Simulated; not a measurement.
# PdRb2Cl6, r2SCAN: a self-consistent calculation at fixed positions

Program: an electronic-structure code (development build), plane waves with its own PAW datasets. The cell matches entry 1010889 of the Crystallography Open Database, at 1.010 times its volume per atom.

## Input

Lengths are in Å, energies in eV and positions fractional. Keys for the starting density, mixing and convergence are left out.

```yaml
crystal:
  lattice:
    - [0.0, 5.011618, 5.011618]
    - [5.011618, 0.0, 5.011618]
    - [5.011618, 5.011618, 0.0]
  atoms:
    - { symbol: Pd, position: [0.0, 0.0, 0.0], spin: 1.0 }
    - { symbol: Rb, position: [0.25, 0.25, 0.25] }
    - { symbol: Rb, position: [0.75, 0.75, 0.75] }
    - { symbol: Cl, position: [0.76, 0.24, 0.24] }
    - { symbol: Cl, position: [0.24, 0.76, 0.24] }
    - { symbol: Cl, position: [0.24, 0.76, 0.76] }
    - { symbol: Cl, position: [0.76, 0.24, 0.76] }
    - { symbol: Cl, position: [0.24, 0.24, 0.76] }
    - { symbol: Cl, position: [0.76, 0.76, 0.24] }
kpoints:
  mp_grid: { grid: [3, 3, 3], shift: [0.0, 0.0, 0.0] }
magnetization:
  spin_polarized: true
scf:
  occupations: { method: fermi_dirac, width: 0.0581 }
hamiltonian:
  pseudopotentials: { kind: paw }
  xc: r2scan
basis:
  ecutwfc: 500
```

## Result

- Free energy: -20055.5235 eV per cell, -2228.3915 eV per atom (its zero depends on the PAW datasets)
- Energy extrapolated to zero smearing: -20055.5235 eV per cell
- Valence electrons: 78
- k-points at the start of the run: 4
- Spin: collinear, with every site's spin moment under 0.01 μB

Electrons near each atom are the smooth valence density's integral over a sphere (radii in Å: Pd 1.40, Rb 1.40, Cl 1.28). The spheres may overlap, only waves up to 11 Å⁻¹ are summed, and the values aren't ionic charges.

| Atom | Electrons |
|---|---|
| Pd 1 | 17.19 |
| Rb 2 | 7.44 |
| Rb 3 | 7.44 |
| Cl 4 | 6.16 |
| Cl 5 | 6.16 |
| Cl 6 | 6.16 |
| Cl 7 | 6.16 |
| Cl 8 | 6.16 |
| Cl 9 | 6.16 |

Long-wave Fourier components of the smooth valence density, as its integral over the cell times exp(-iG·r), in electrons:

| h k l | d, Å | Re | Im |
|---|---|---|---|
| 0 0 1 | 5.787 | 17.8 | 0.00 |
| 0 1 0 | 5.787 | 17.8 | 0.00 |
| 1 0 0 | 5.787 | 17.8 | 0.00 |
| 1 1 1 | 5.787 | 17.8 | 0.00 |
| 0 1 1 | 5.012 | 13.0 | 0.00 |
| 1 0 1 | 5.012 | 13.0 | 0.00 |
| 1 1 0 | 5.012 | 13.0 | 0.00 |
| 0 1 -1 | 3.544 | 14.3 | 0.00 |
| 1 0 -1 | 3.544 | 14.3 | 0.00 |
| 1 1 2 | 3.544 | 14.3 | 0.00 |
| 1 2 1 | 3.544 | 14.3 | 0.00 |
| 1 -1 0 | 3.544 | 14.3 | 0.00 |
| 2 1 1 | 3.544 | 14.3 | 0.00 |
| 0 1 2 | 3.022 | 11.1 | 0.00 |

This state isn't known to be the ground state.
